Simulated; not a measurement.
# Pd2Be2Se10Cs2, PBE: a self-consistent calculation at fixed positions

Program: an electronic-structure code (development build), plane waves with its own PAW datasets. The cell is a known structure type with other elements put in, then strained and with its atoms displaced. It was generated, and needn't be a real material.

## Input

Lengths are in Å, energies in eV and positions fractional. Keys for the starting density, mixing and convergence are left out.

```yaml
crystal:
  lattice:
    - [6.141983, 0.073144, -0.083857]
    - [0.085006, 7.076087, -0.009154]
    - [-1.996604, -0.033443, 8.564602]
  atoms:
    - { symbol: Pd, position: [0.50648, 0.986449, 0.4928] }
    - { symbol: Pd, position: [0.491674, 0.506294, 0.475481] }
    - { symbol: Be, position: [0.102257, 0.253281, 0.603029] }
    - { symbol: Be, position: [0.91194, 0.745553, 0.396741] }
    - { symbol: Se, position: [0.717005, 0.242026, 0.633354] }
    - { symbol: Se, position: [0.256695, 0.737645, 0.359455] }
    - { symbol: Se, position: [0.709191, 0.239469, 0.88358] }
    - { symbol: Se, position: [0.269322, 0.761516, 0.10652] }
    - { symbol: Se, position: [0.029038, 0.749148, 0.690651] }
    - { symbol: Se, position: [0.961997, 0.243867, 0.336827] }
    - { symbol: Se, position: [0.313146, 0.00229, 0.731938] }
    - { symbol: Se, position: [0.683111, 0.436311, 0.274128] }
    - { symbol: Se, position: [0.702242, 0.010129, 0.302932] }
    - { symbol: Se, position: [0.325369, 0.500394, 0.714687] }
    - { symbol: Cs, position: [0.235613, 0.226392, 0.046142] }
    - { symbol: Cs, position: [0.746651, 0.761588, 0.962732] }
kpoints:
  mp_grid: { grid: [3, 3, 2], shift: [0.0, 0.5, 0.5] }
magnetization:
  spin_polarized: false
scf:
  occupations: { method: fermi_dirac, width: 0.0181 }
  lower_state_search: "off"
hamiltonian:
  pseudopotentials: { kind: paw }
  xc: pbe
basis:
  ecutwfc: 420
```

## Result

- Free energy: -80166.5054 eV per cell, -5010.4066 eV per atom (its zero depends on the PAW datasets)
- Energy extrapolated to zero smearing: -80166.5012 eV per cell
- Valence electrons: 218
- k-points at the start of the run: 9
- Spin: not polarised

Electrons near each atom are the smooth valence density's integral over a sphere (radii in Å: Pd 1.40, Be 1.31, Se 1.40, Cs 1.40). The spheres may overlap, only waves up to 11 Å⁻¹ are summed, and the values aren't ionic charges.

| Atom | Electrons |
|---|---|
| Pd 1 | 17.52 |
| Pd 2 | 17.58 |
| Be 3 | 1.84 |
| Be 4 | 1.71 |
| Se 5 | 15.30 |
| Se 6 | 15.49 |
| Se 7 | 15.15 |
| Se 8 | 15.12 |
| Se 9 | 14.94 |
| Se 10 | 15.40 |
| Se 11 | 15.02 |
| Se 12 | 15.34 |
| Se 13 | 15.31 |
| Se 14 | 15.01 |
| Cs 15 | 6.75 |
| Cs 16 | 6.74 |

Long-wave Fourier components of the smooth valence density, as its integral over the cell times exp(-iG·r), in electrons:

| h k l | d, Å | Re | Im |
|---|---|---|---|
| 0 0 1 | 8.537 | -43.6 | -1.78 |
| 0 1 0 | 7.075 | 4.74 | -4.69 |
| 1 0 0 | 5.961 | -32.3 | 0.58 |
| 1 0 -1 | 5.554 | 5.94 | -2.74 |
| 0 1 -1 | 5.453 | -5.22 | 0.39 |
| 0 1 1 | 5.441 | 8.35 | 4.70 |
| 1 1 0 | 4.611 | 53.2 | 7.89 |
| 1 -1 0 | 4.508 | -48.9 | -0.44 |
| 1 1 -1 | 4.417 | 14.8 | 4.52 |
| 1 0 1 | 4.415 | 32.5 | -4.28 |
| 1 -1 -1 | 4.321 | -16.9 | -12.2 |
| 0 0 2 | 4.268 | -24.4 | 11.2 |
| 1 0 -2 | 3.948 | 4.07 | 4.21 |
| 1 1 1 | 3.772 | -31.7 | -11.8 |

This state isn't known to be the ground state.
